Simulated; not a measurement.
# K2S8Ce2Si2, r2SCAN: a self-consistent calculation at fixed positions

Program: an electronic-structure code (development build), plane waves with its own PAW datasets. The cell is a slab in vacuum. It was generated, and needn't be a real material.

## Input

Lengths are in Å, energies in eV and positions fractional. Keys for the starting density, mixing and convergence are left out.

```yaml
crystal:
  lattice:
    - [6.57955, 0.0, 0.0]
    - [-0.00816, 8.443542, 0.0]
    - [0.0, 0.0, 22.47046837]
  atoms:
    - { symbol: K, position: [0.238008, 0.837492, 0.46944331] }
    - { symbol: K, position: [0.750424, 0.846866, 0.62172573] }
    - { symbol: S, position: [0.992578, 0.132901, 0.54759896] }
    - { symbol: S, position: [0.501315, 0.569386, 0.54508497] }
    - { symbol: S, position: [0.003076, 0.571384, 0.54308456] }
    - { symbol: S, position: [0.490698, 0.117605, 0.54678949] }
    - { symbol: Ce, position: [0.246327, 0.343274, 0.48218295] }
    - { symbol: Ce, position: [0.731313, 0.345175, 0.60736716] }
    - { symbol: Si, position: [0.241604, 0.0921, 0.5981015] }
    - { symbol: Si, position: [0.748944, 0.585532, 0.48867784] }
    - { symbol: S, position: [0.249013, 0.148522, 0.38458543] }
    - { symbol: S, position: [0.738274, 0.765013, 0.43260646] }
    - { symbol: S, position: [0.251473, 0.539739, 0.37827427] }
    - { symbol: S, position: [0.747108, 0.372244, 0.44028049] }
kpoints:
  mp_grid: { grid: [3, 2, 1], shift: [0.0, 0.0, 0.0] }
magnetization:
  spin_polarized: false
scf:
  occupations: { method: fermi_dirac, width: 0.1078 }
  lower_state_search: standard
hamiltonian:
  pseudopotentials: { kind: paw }
  xc: r2scan
efield:
  axis: 3
  dipole_correction: true
basis:
  ecutwfc: 500
```

## Result

- Free energy: -24798.4534 eV per cell, -1771.3181 eV per atom (its zero depends on the PAW datasets)
- Energy extrapolated to zero smearing: -24798.0796 eV per cell
- Valence electrons: 98
- k-points at the start of the run: 4
- Spin: not polarised

Electrons near each atom are the smooth valence density's integral over a sphere (radii in Å: K 1.40, S 1.32, Ce 1.40, Si 1.40). The spheres may overlap, only waves up to 11 Å⁻¹ are summed, and the values aren't ionic charges.

| Atom | Electrons |
|---|---|
| K 1 | 7.82 |
| K 2 | 7.80 |
| S 3 | 5.56 |
| S 4 | 5.55 |
| S 5 | 5.53 |
| S 6 | 5.55 |
| Ce 7 | 9.23 |
| Ce 8 | 9.30 |
| Si 9 | 3.83 |
| Si 10 | 4.61 |
| S 11 | 4.99 |
| S 12 | 5.41 |
| S 13 | 4.93 |
| S 14 | 5.28 |

Long-wave Fourier components of the smooth valence density, as its integral over the cell times exp(-iG·r), in electrons:

| h k l | d, Å | Re | Im |
|---|---|---|---|
| 0 0 1 | 22.471 | -85.3 | 6.17 |
| 0 0 2 | 11.235 | 54.2 | -9.16 |
| 0 1 0 | 8.444 | -10.1 | -8.31 |
| 0 1 1 | 7.904 | 11.6 | 10.6 |
| 0 1 -1 | 7.904 | 7.57 | 3.54 |
| 0 0 3 | 7.490 | -19.9 | 7.76 |
| 0 1 2 | 6.750 | -12.4 | -8.95 |
| 0 1 -2 | 6.750 | -4.21 | 0.76 |
| 1 0 0 | 6.580 | -0.60 | -0.53 |
| 1 0 1 | 6.314 | -13.5 | 1.22 |
| 1 0 -1 | 6.314 | 14.2 | 2.25 |
| 1 0 2 | 5.678 | 19.8 | -4.21 |
| 1 0 -2 | 5.678 | -19.3 | -5.78 |
| 0 0 4 | 5.618 | -3.52 | -3.07 |

This state isn't known to be the ground state.
